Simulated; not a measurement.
# As4S6KC3, a composed functional: a self-consistent calculation at fixed positions

Program: an electronic-structure code (development build), plane waves with its own PAW datasets. The cell is a known structure type with other elements put in, then strained and with its atoms displaced. It was generated, and needn't be a real material.

## Input

Lengths are in Å, energies in eV and positions fractional. Keys for the starting density, mixing and convergence are left out.

```yaml
crystal:
  lattice:
    - [2.907581, 5.08248, 0.004254]
    - [-2.883165, 5.068383, -0.017557]
    - [0.039552, -0.013928, 10.510382]
  atoms:
    - { symbol: As, position: [0.343884, 0.334553, 0.278837] }
    - { symbol: As, position: [0.677108, 0.659157, 0.269686] }
    - { symbol: As, position: [0.326207, 0.334615, 0.730576] }
    - { symbol: As, position: [0.673965, 0.67487, 0.729475] }
    - { symbol: S, position: [0.999955, 0.498885, 0.168665] }
    - { symbol: S, position: [0.515168, 0.483339, 0.1659] }
    - { symbol: S, position: [0.509438, 0.985759, 0.170337] }
    - { symbol: S, position: [0.500675, 0.505913, 0.823552] }
    - { symbol: S, position: [0.00336, 0.488328, 0.829412] }
    - { symbol: S, position: [0.499185, 1.9e-05, 0.827101] }
    - { symbol: K, position: [0.013988, 0.998621, 0.999685] }
    - { symbol: C, position: [0.013067, 0.98157, 0.505841] }
    - { symbol: C, position: [0.988951, 0.994337, 0.386009] }
    - { symbol: C, position: [0.980677, 0.003439, 0.616772] }
kpoints:
  mp_grid: { grid: [4, 4, 2], shift: [0.5, 0.0, 0.5] }
magnetization:
  spin_polarized: false
scf:
  occupations: { method: fermi_dirac, width: 0.025 }
  lower_state_search: "off"
hamiltonian:
  pseudopotentials: { kind: paw }
  xc: { exchange: r2scan, correlation: pbe }
basis:
  ecutwfc: 500
```

## Result

- Free energy: -27174.5867 eV per cell, -1941.0419 eV per atom (its zero depends on the PAW datasets)
- Energy extrapolated to zero smearing: -27174.5747 eV per cell
- Valence electrons: 117
- k-points at the start of the run: 16
- Spin: not polarised

Electrons near each atom are the smooth valence density's integral over a sphere (radii in Å: As 1.40, S 1.32, K 1.40, C 1.06). The spheres may overlap, only waves up to 11 Å⁻¹ are summed, and the values aren't ionic charges.

| Atom | Electrons |
|---|---|
| As 1 | 14.86 |
| As 2 | 15.33 |
| As 3 | 15.34 |
| As 4 | 15.35 |
| S 5 | 6.00 |
| S 6 | 5.95 |
| S 7 | 5.99 |
| S 8 | 6.00 |
| S 9 | 6.17 |
| S 10 | 6.19 |
| K 11 | 7.82 |
| C 12 | 5.09 |
| C 13 | 3.92 |
| C 14 | 4.18 |

Long-wave Fourier components of the smooth valence density, as its integral over the cell times exp(-iG·r), in electrons:

| h k l | d, Å | Re | Im |
|---|---|---|---|
| 0 0 1 | 10.510 | 6.85 | 0.60 |
| 0 0 2 | 5.255 | -52.9 | 0.52 |
| 1 1 0 | 5.075 | -18.1 | 0.64 |
| 1 0 0 | 5.040 | -16.2 | 1.26 |
| 0 1 0 | 5.019 | -17.3 | 0.33 |
| 1 1 -1 | 4.575 | -1.91 | -0.30 |
| 1 1 1 | 4.566 | -1.38 | -3.79 |
| 1 0 1 | 4.554 | -0.24 | 0.73 |
| 0 1 -1 | 4.543 | -1.39 | -0.99 |
| 1 0 -1 | 4.535 | -3.14 | -1.02 |
| 0 1 1 | 4.516 | -1.97 | 1.08 |
| 1 1 -2 | 3.656 | 35.8 | -0.21 |
| 1 0 2 | 3.647 | 34.9 | -2.82 |
| 1 1 2 | 3.646 | 33.7 | -0.94 |

This state isn't known to be the ground state.
